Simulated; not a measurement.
# Yb2N2, PBE +U: a self-consistent calculation at fixed positions

Program: an electronic-structure code (development build), plane waves with its own PAW datasets. The cell matches entry 9008771 of the Crystallography Open Database, at 1.004 times its volume per atom.

## Input

Lengths are in Å, energies in eV and positions fractional. Keys for the starting density, mixing and convergence are left out.

```yaml
crystal:
  lattice:
    - [2.39541306, 4.79082612, 2.39541306]
    - [2.39541306, 0.0, 2.39541306]
    - [-2.39541306, 0.0, 2.39541306]
  atoms:
    - { symbol: Yb, position: [0.0, 0.0, 0.0] }
    - { symbol: Yb, position: [0.5, 0.0, 0.5] }
    - { symbol: "N", position: [0.0, 0.5, 0.5] }
    - { symbol: "N", position: [0.5, 0.5, 0.0] }
kpoints:
  mp_grid: { grid: [4, 6, 5], shift: [0.0, 0.0, 0.0] }
magnetization:
  spin_polarized: true
scf:
  occupations: { method: fermi_dirac }
hamiltonian:
  pseudopotentials: { kind: paw }
  xc: pbe
  hubbard:
    projectors: all-electron-ortho-atomic
    sites: [{ species: Yb, l: f, u_eff: 6.7 }]
basis:
  ecutwfc: 420
```

## Result

- Free energy: -28361.2634 eV per cell, -7090.3158 eV per atom (its zero depends on the PAW datasets)
- Energy extrapolated to zero smearing: -28361.2607 eV per cell
- Valence electrons: 58
- k-points at the start of the run: 62 (the crystal's symmetry wasn't imposed)
- Spin: collinear
- Total spin moment of the cell: about -2.0 μB

Electrons near each atom are the smooth valence density's integral over a sphere (radii in Å: Yb 1.40, N 1.02). The spheres may overlap, only waves up to 11 Å⁻¹ are summed, and the values aren't ionic charges. The spin moments are the program's own, from other spheres that don't overlap.

| Atom | Electrons | Spin moment, μB |
|---|---|---|
| Yb 1 | 22.12 | -0.98 |
| Yb 2 | 22.12 | -0.98 |
| N 3 | 4.87 | 0.00 |
| N 4 | 4.87 | 0.00 |

Long-wave Fourier components of the smooth valence density, as its integral over the cell times exp(-iG·r), in electrons:

| h k l | d, Å | Re | Im |
|---|---|---|---|
| 2 1 0 | 2.766 | 24.4 | 0.00 |
| 0 1 0 | 2.766 | 24.4 | 0.00 |
| 1 0 1 | 2.766 | 24.4 | 0.00 |
| 1 0 -1 | 2.766 | 24.4 | 0.00 |
| 1 1 1 | 2.395 | 33.4 | 0.00 |
| 1 1 -1 | 2.395 | 33.4 | 0.00 |
| 2 0 0 | 2.395 | 33.4 | 0.00 |
| 0 0 2 | 1.694 | 21.8 | 0.00 |
| 1 -1 1 | 1.694 | 21.8 | 0.00 |
| 1 -1 -1 | 1.694 | 21.8 | 0.00 |
| 2 2 0 | 1.694 | 21.8 | 0.00 |
| 3 1 1 | 1.694 | 21.8 | 0.00 |
| 3 1 -1 | 1.694 | 21.8 | 0.00 |
| 1 0 2 | 1.597 | 0.03 | 0.00 |

This state isn't known to be the ground state.
